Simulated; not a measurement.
# Ag3BO3Si, BLYP: a self-consistent calculation at fixed positions

Program: an electronic-structure code (development build), plane waves with its own PAW datasets. The cell is a crystal's, with a point defect. It was generated, and needn't be a real material.

## Input

Lengths are in Å, energies in eV and positions fractional. Keys for the starting density, mixing and convergence are left out.

```yaml
crystal:
  lattice:
    - [5.282181, 3.0424, 1.160681]
    - [-5.312723, 3.058164, 1.254596]
    - [-0.001619, -6.095163, 1.19398]
  atoms:
    - { symbol: Ag, position: [0.484279, 0.47903, 0.979643] }
    - { symbol: Ag, position: [0.988218, 0.500997, 0.497624] }
    - { symbol: Ag, position: [0.502897, 0.996924, 0.49769] }
    - { symbol: B, position: [0.985347, 0.015686, 0.989743] }
    - { symbol: O, position: [0.872401, 0.144785, 0.013331] }
    - { symbol: O, position: [0.016936, 0.863801, 0.136237] }
    - { symbol: O, position: [0.180471, 0.04735, 0.909364] }
    - { symbol: Si, position: [0.413124, 0.505075, 0.452389] }
kpoints:
  mp_grid: { grid: [5, 5, 5], shift: [0.5, 0.0, 0.5] }
magnetization:
  spin_polarized: false
scf:
  occupations: { method: fermi_dirac }
  lower_state_search: "off"
hamiltonian:
  pseudopotentials: { kind: paw }
  xc: blyp
basis:
  ecutwfc: 420
```

## Result

- Free energy: -25313.1321 eV per cell, -3164.1415 eV per atom (its zero depends on the PAW datasets)
- Energy extrapolated to zero smearing: -25313.0859 eV per cell
- Valence electrons: 82
- k-points at the start of the run: 63
- Spin: not polarised

Electrons near each atom are the smooth valence density's integral over a sphere (radii in Å: Ag 1.40, B 1.15, O 0.95, Si 1.40). The spheres may overlap, only waves up to 11 Å⁻¹ are summed, and the values aren't ionic charges.

| Atom | Electrons |
|---|---|
| Ag 1 | 17.92 |
| Ag 2 | 17.91 |
| Ag 3 | 17.96 |
| B 4 | 5.47 |
| O 5 | 6.00 |
| O 6 | 5.62 |
| O 7 | 5.72 |
| Si 8 | 4.11 |

Long-wave Fourier components of the smooth valence density, as its integral over the cell times exp(-iG·r), in electrons:

| h k l | d, Å | Re | Im |
|---|---|---|---|
| 1 -1 0 | 5.297 | -5.98 | -2.56 |
| 0 1 -1 | 5.291 | -5.38 | -4.35 |
| 1 0 -1 | 5.277 | -4.97 | 2.12 |
| 0 1 0 | 3.378 | -2.76 | -2.96 |
| 0 0 1 | 3.353 | -1.65 | -0.38 |
| 1 0 0 | 3.342 | -3.16 | -2.09 |
| 1 -2 1 | 3.060 | -14.0 | 0.58 |
| 2 -1 -1 | 3.052 | -13.9 | 3.37 |
| 1 1 -2 | 3.049 | -13.1 | -0.08 |
| 1 -1 -1 | 2.853 | 40.7 | -2.46 |
| 1 1 -1 | 2.837 | 39.0 | 1.77 |
| 1 -1 1 | 2.814 | 39.4 | 0.59 |
| 2 -2 0 | 2.648 | 29.8 | -7.80 |
| 0 2 -2 | 2.646 | 31.1 | -10.2 |

This state isn't known to be the ground state.
